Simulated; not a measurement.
# N2Au2Gd2, PBE: a self-consistent calculation at fixed positions

Program: an electronic-structure code (development build), plane waves with its own PAW datasets. The cell is a known structure type with other elements put in, at an estimated volume. It was generated, and needn't be a real material.

## Input

Lengths are in Å, energies in eV and positions fractional. Keys for the starting density, mixing and convergence are left out.

```yaml
crystal:
  lattice:
    - [3.734691, 0.0, 0.0]
    - [0.0, 3.330992, 0.0]
    - [0.0, 0.0, 8.486211]
  atoms:
    - { symbol: "N", position: [0.0, 0.0, 0.97] }
    - { symbol: "N", position: [0.5, 0.5, 0.03] }
    - { symbol: Au, position: [0.0, 0.5, 0.08] }
    - { symbol: Au, position: [0.5, 0.0, 0.92] }
    - { symbol: Gd, position: [0.0, 0.0, 0.315] }
    - { symbol: Gd, position: [0.5, 0.5, 0.685] }
kpoints:
  mp_grid: { grid: [5, 5, 2], shift: [0.0, 0.5, 0.0] }
magnetization:
  spin_polarized: false
scf:
  occupations: { method: fermi_dirac }
  lower_state_search: "off"
hamiltonian:
  pseudopotentials: { kind: paw }
  xc: pbe
basis:
  ecutwfc: 420
```

## Result

- Free energy: -45704.4831 eV per cell, -7617.4139 eV per atom (its zero depends on the PAW datasets)
- Energy extrapolated to zero smearing: -45703.6614 eV per cell
- Valence electrons: 84
- k-points at the start of the run: 18
- Spin: not polarised

Electrons near each atom are the smooth valence density's integral over a sphere (radii in Å: N 1.02, Au 1.40, Gd 1.40). The spheres may overlap, only waves up to 11 Å⁻¹ are summed, and the values aren't ionic charges.

| Atom | Electrons |
|---|---|
| N 1 | 5.45 |
| N 2 | 5.45 |
| Au 3 | 19.33 |
| Au 4 | 19.33 |
| Gd 5 | 16.10 |
| Gd 6 | 16.10 |

Long-wave Fourier components of the smooth valence density, as its integral over the cell times exp(-iG·r), in electrons:

| h k l | d, Å | Re | Im |
|---|---|---|---|
| 0 0 1 | 8.486 | 27.2 | 0.00 |
| 0 0 2 | 4.243 | 4.92 | 0.00 |
| 1 0 1 | 3.418 | 0.00 | -32.7 |
| 1 0 -1 | 3.418 | 0.00 | 32.7 |
| 0 1 1 | 3.101 | 0.00 | -6.90 |
| 0 1 -1 | 3.101 | 0.00 | 6.90 |
| 0 0 3 | 2.829 | 25.3 | 0.00 |
| 1 0 2 | 2.803 | 0.00 | -1.81 |
| 1 0 -2 | 2.803 | 0.00 | 1.81 |
| 0 1 2 | 2.620 | 0.00 | 33.0 |
| 0 1 -2 | 2.620 | 0.00 | -33.0 |
| 1 1 0 | 2.486 | 4.28 | 0.00 |
| 1 -1 0 | 2.486 | 4.28 | 0.00 |
| 1 1 1 | 2.386 | -17.3 | 0.00 |

This state isn't known to be the ground state.
